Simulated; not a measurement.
# O2Cl2Ti2, PBEsol: a self-consistent calculation at fixed positions

Program: an electronic-structure code (development build), plane waves with its own PAW datasets. The cell is a slab in vacuum. It was generated, and needn't be a real material.

## Input

Lengths are in Å, energies in eV and positions fractional. Keys for the starting density, mixing and convergence are left out.

```yaml
crystal:
  lattice:
    - [3.653641, 0.0, 0.0]
    - [-0.135845, 3.381273, 0.0]
    - [0.0, 0.0, 22.38370159]
  atoms:
    - { symbol: O, position: [0.753206, 0.872346, 0.4908013] }
    - { symbol: O, position: [0.221226, 0.175273, 0.52655028] }
    - { symbol: Cl, position: [0.225686, 0.295879, 0.37974059] }
    - { symbol: Cl, position: [0.690772, 0.832255, 0.62025941] }
    - { symbol: Ti, position: [0.271624, 0.787545, 0.46652023] }
    - { symbol: Ti, position: [0.700743, 0.310927, 0.54359923] }
kpoints:
  mp_grid: { grid: [5, 5, 1], shift: [0.0, 0.0, 0.0] }
magnetization:
  spin_polarized: false
scf:
  occupations: { method: fermi_dirac }
hamiltonian:
  pseudopotentials: { kind: paw }
  xc: pbesol
efield:
  axis: 3
  dipole_correction: true
basis:
  ecutwfc: 420
```

## Result

- Free energy: -8198.6877 eV per cell, -1366.4479 eV per atom (its zero depends on the PAW datasets)
- Energy extrapolated to zero smearing: -8198.6406 eV per cell
- Valence electrons: 50
- k-points at the start of the run: 13
- Spin: not polarised

Electrons near each atom are the smooth valence density's integral over a sphere (radii in Å: O 0.95, Cl 1.28, Ti 1.40). The spheres may overlap, only waves up to 11 Å⁻¹ are summed, and the values aren't ionic charges.

| Atom | Electrons |
|---|---|
| O 1 | 5.84 |
| O 2 | 5.82 |
| Cl 3 | 6.16 |
| Cl 4 | 6.25 |
| Ti 5 | 11.64 |
| Ti 6 | 11.84 |

Long-wave Fourier components of the smooth valence density, as its integral over the cell times exp(-iG·r), in electrons:

| h k l | d, Å | Re | Im |
|---|---|---|---|
| 0 0 1 | 22.384 | -44.9 | 1.37 |
| 0 0 2 | 11.192 | 32.3 | -2.52 |
| 0 0 3 | 7.461 | -18.6 | 3.30 |
| 0 0 4 | 5.596 | 9.57 | -3.62 |
| 0 0 5 | 4.477 | -6.75 | 3.48 |
| 0 0 6 | 3.731 | 7.69 | -2.93 |
| 1 0 0 | 3.651 | -3.61 | -0.48 |
| 1 0 1 | 3.603 | -5.14 | -1.36 |
| 1 0 -1 | 3.603 | 11.6 | 2.29 |
| 1 0 2 | 3.471 | 10.8 | 2.25 |
| 1 0 -2 | 3.471 | -15.3 | -3.14 |
| 0 1 0 | 3.381 | 5.30 | -0.84 |
| 0 1 1 | 3.343 | -5.67 | 1.74 |
| 0 1 -1 | 3.343 | -4.45 | -0.57 |

This state isn't known to be the ground state.
